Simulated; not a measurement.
# ThAs2, r2SCAN: a self-consistent calculation at fixed positions

Program: an electronic-structure code (development build), plane waves with its own PAW datasets. The cell is a known structure type with other elements put in, then strained and with its atoms displaced. It was generated, and needn't be a real material.

## Input

Lengths are in Å, energies in eV and positions fractional. Keys for the starting density, mixing and convergence are left out.

```yaml
crystal:
  lattice:
    - [-2.512475, 2.474279, 3.088599]
    - [2.487342, -2.439469, 3.039739]
    - [2.538077, 2.465072, -3.060225]
  atoms:
    - { symbol: Th, position: [0.022271, 0.000876, 0.990015] }
    - { symbol: As, position: [0.722711, 0.277907, 0.48683] }
    - { symbol: As, position: [0.281316, 0.694879, 0.474567] }
kpoints:
  mp_grid: { grid: [5, 5, 5], shift: [0.5, 0.0, 0.5] }
magnetization:
  spin_polarized: false
scf:
  occupations: { method: fermi_dirac }
  lower_state_search: "off"
hamiltonian:
  pseudopotentials: { kind: paw }
  xc: r2scan
basis:
  ecutwfc: 500
```

## Result

- Free energy: -22975.4328 eV per cell, -7658.4776 eV per atom (its zero depends on the PAW datasets)
- Energy extrapolated to zero smearing: -22975.3946 eV per cell
- Valence electrons: 42
- k-points at the start of the run: 63
- Spin: not polarised

Electrons near each atom are the smooth valence density's integral over a sphere (radii in Å: Th 1.40, As 1.40). The spheres may overlap, only waves up to 11 Å⁻¹ are summed, and the values aren't ionic charges.

| Atom | Electrons |
|---|---|
| Th 1 | 8.67 |
| As 2 | 14.25 |
| As 3 | 14.25 |

Long-wave Fourier components of the smooth valence density, as its integral over the cell times exp(-iG·r), in electrons:

| h k l | d, Å | Re | Im |
|---|---|---|---|
| 1 0 -1 | 3.901 | 10.9 | -1.88 |
| 0 1 0 | 3.870 | -0.20 | -0.56 |
| 1 0 0 | 3.867 | 1.46 | -0.78 |
| 0 1 -1 | 3.824 | 10.8 | -0.57 |
| 0 0 1 | 3.541 | -17.0 | -2.39 |
| 1 -1 0 | 3.504 | -15.0 | 1.28 |
| 1 1 -1 | 3.064 | -16.6 | 0.13 |
| 1 -1 -1 | 2.513 | 17.6 | -3.87 |
| 1 -1 1 | 2.470 | 18.3 | 0.19 |
| 2 0 -1 | 2.323 | 17.0 | -2.91 |
| 1 1 0 | 2.320 | 18.2 | 0.92 |
| 1 1 -2 | 2.314 | 18.3 | -3.35 |
| 0 2 -1 | 2.291 | 16.4 | 0.57 |
| 1 0 -2 | 2.113 | -2.41 | 0.65 |

This state isn't known to be the ground state.
